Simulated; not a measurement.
# O6H6Y2, a composed functional: a self-consistent calculation at fixed positions

Program: an electronic-structure code (development build), plane waves with its own PAW datasets. The cell is strained, with displaced atoms. It was generated, and needn't be a real material.

## Input

Lengths are in Å, energies in eV and positions fractional. Keys for the starting density, mixing and convergence are left out.

```yaml
crystal:
  lattice:
    - [6.193184, 0.124397, -0.011032]
    - [-2.988861, 5.511525, -0.010705]
    - [-0.006245, -0.010603, 3.54085]
  atoms:
    - { symbol: O, position: [0.384391, 0.293705, 0.252782] }
    - { symbol: O, position: [0.095909, 0.402386, 0.788724] }
    - { symbol: O, position: [0.697688, 0.114366, 0.298072] }
    - { symbol: O, position: [0.60874, 0.696247, 0.747118] }
    - { symbol: O, position: [0.914126, 0.598115, 0.259267] }
    - { symbol: O, position: [0.293359, 0.942545, 0.714902] }
    - { symbol: H, position: [0.247553, 0.133231, 0.227726] }
    - { symbol: H, position: [0.120917, 0.280001, 0.798516] }
    - { symbol: H, position: [0.85978, 0.124734, 0.230706] }
    - { symbol: H, position: [0.745638, 0.857682, 0.729954] }
    - { symbol: H, position: [0.877165, 0.735374, 0.259572] }
    - { symbol: H, position: [0.138411, 0.878172, 0.755343] }
    - { symbol: "Y", position: [0.349711, 0.681069, 0.237064] }
    - { symbol: "Y", position: [0.679023, 0.339975, 0.767904] }
kpoints:
  mp_grid: { grid: [3, 3, 5], shift: [0.5, 0.0, 0.5] }
magnetization:
  spin_polarized: false
scf:
  occupations: { method: fermi_dirac, width: 0.0895 }
  lower_state_search: "off"
hamiltonian:
  pseudopotentials: { kind: paw }
  xc: { exchange: r2scan, correlation: pbesol }
basis:
  ecutwfc: 500
```

## Result

- Free energy: -11262.0572 eV per cell, -804.4327 eV per atom (its zero depends on the PAW datasets)
- Energy extrapolated to zero smearing: -11262.0572 eV per cell
- Valence electrons: 64
- k-points at the start of the run: 23
- Spin: not polarised

Electrons near each atom are the smooth valence density's integral over a sphere (radii in Å: O 0.95, H 0.66, Y 1.40). The spheres may overlap, only waves up to 11 Å⁻¹ are summed, and the values aren't ionic charges.

| Atom | Electrons |
|---|---|
| O 1 | 5.89 |
| O 2 | 6.03 |
| O 3 | 5.90 |
| O 4 | 5.91 |
| O 5 | 5.90 |
| O 6 | 5.99 |
| H 7 | 1.04 |
| H 8 | 1.44 |
| H 9 | 0.98 |
| H 10 | 1.03 |
| H 11 | 1.03 |
| H 12 | 1.38 |
| Y 13 | 8.71 |
| Y 14 | 8.83 |

Long-wave Fourier components of the smooth valence density, as its integral over the cell times exp(-iG·r), in electrons:

| h k l | d, Å | Re | Im |
|---|---|---|---|
| 0 1 0 | 5.570 | -9.33 | -1.36 |
| 1 0 0 | 5.503 | -8.90 | 0.08 |
| 1 -1 0 | 5.322 | -9.43 | -1.54 |
| 0 0 1 | 3.541 | -0.43 | -0.01 |
| 1 1 0 | 3.241 | -0.63 | -2.06 |
| 1 -2 0 | 3.131 | 1.77 | -3.21 |
| 2 -1 0 | 3.095 | -1.19 | -2.33 |
| 0 1 -1 | 2.996 | -3.72 | -0.75 |
| 1 0 -1 | 2.986 | 2.09 | -1.76 |
| 0 1 1 | 2.980 | -2.48 | -0.63 |
| 1 0 1 | 2.970 | 0.14 | -0.48 |
| 1 -1 -1 | 2.948 | -0.10 | 0.18 |
| 1 -1 1 | 2.948 | 1.84 | 2.55 |
| 0 2 0 | 2.785 | -6.75 | -0.97 |

This state isn't known to be the ground state.
